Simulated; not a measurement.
# Hg2Mo2O8, PBE: a self-consistent calculation at fixed positions

Program: an electronic-structure code (development build), plane waves with its own PAW datasets. The cell is a known structure type with other elements put in, then strained and with its atoms displaced. It was generated, and needn't be a real material.

## Input

Lengths are in Å, energies in eV and positions fractional. Keys for the starting density, mixing and convergence are left out.

```yaml
crystal:
  lattice:
    - [0.025143, 5.961449, -0.045595]
    - [5.682313, -2.956971, -0.007379]
    - [2.055055, 0.044362, -4.749254]
  atoms:
    - { symbol: Hg, position: [0.503238, 0.502869, 0.996802] }
    - { symbol: Hg, position: [0.999946, 0.500298, 0.50221] }
    - { symbol: Mo, position: [0.186818, 0.999145, 0.752007] }
    - { symbol: Mo, position: [0.807139, 0.002645, 0.248214] }
    - { symbol: O, position: [0.195185, 0.200618, 0.969398] }
    - { symbol: O, position: [0.994353, 0.804437, 0.536768] }
    - { symbol: O, position: [0.812722, 0.806345, 0.0302] }
    - { symbol: O, position: [0.006727, 0.193423, 0.470383] }
    - { symbol: O, position: [0.482376, 0.227163, 0.52393] }
    - { symbol: O, position: [0.255414, 0.76782, 0.978671] }
    - { symbol: O, position: [0.508412, 0.763687, 0.486082] }
    - { symbol: O, position: [0.751708, 0.232633, 0.024644] }
kpoints:
  mp_grid: { grid: [4, 4, 4], shift: [0.5, 0.5, 0.0] }
magnetization:
  spin_polarized: false
scf:
  occupations: { method: fermi_dirac }
  lower_state_search: "off"
hamiltonian:
  pseudopotentials: { kind: paw }
  xc: pbe
basis:
  ecutwfc: 420
```

## Result

- Free energy: -42075.5846 eV per cell, -3506.2987 eV per atom (its zero depends on the PAW datasets)
- Energy extrapolated to zero smearing: -42075.5846 eV per cell
- Valence electrons: 116
- k-points at the start of the run: 32
- Spin: not polarised

Electrons near each atom are the smooth valence density's integral over a sphere (radii in Å: Hg 1.40, Mo 1.40, O 0.95). The spheres may overlap, only waves up to 11 Å⁻¹ are summed, and the values aren't ionic charges.

| Atom | Electrons |
|---|---|
| Hg 1 | 18.62 |
| Hg 2 | 18.61 |
| Mo 3 | 13.92 |
| Mo 4 | 13.90 |
| O 5 | 5.73 |
| O 6 | 5.73 |
| O 7 | 5.74 |
| O 8 | 5.72 |
| O 9 | 5.71 |
| O 10 | 5.68 |
| O 11 | 5.67 |
| O 12 | 5.75 |

Long-wave Fourier components of the smooth valence density, as its integral over the cell times exp(-iG·r), in electrons:

| h k l | d, Å | Re | Im |
|---|---|---|---|
| 0 1 0 | 5.215 | -1.80 | 0.22 |
| 1 0 0 | 5.179 | 11.8 | 0.01 |
| 1 -1 0 | 5.171 | 11.6 | 0.26 |
| 0 0 1 | 4.738 | 0.23 | 1.03 |
| 0 1 1 | 4.527 | -0.61 | -0.28 |
| 1 0 1 | 3.938 | -5.38 | 0.56 |
| 1 -1 -1 | 3.871 | 5.65 | -0.56 |
| 1 -1 1 | 3.209 | 40.9 | 0.71 |
| 1 0 -1 | 3.175 | -40.2 | 0.39 |
| 1 1 1 | 3.080 | 39.3 | -0.19 |
| 1 -2 -1 | 3.045 | -39.5 | -0.51 |
| 1 1 0 | 3.005 | 8.61 | -0.38 |
| 1 -2 0 | 3.001 | 8.09 | -0.03 |
| 2 -1 0 | 2.980 | -29.8 | -0.33 |

This state isn't known to be the ground state.
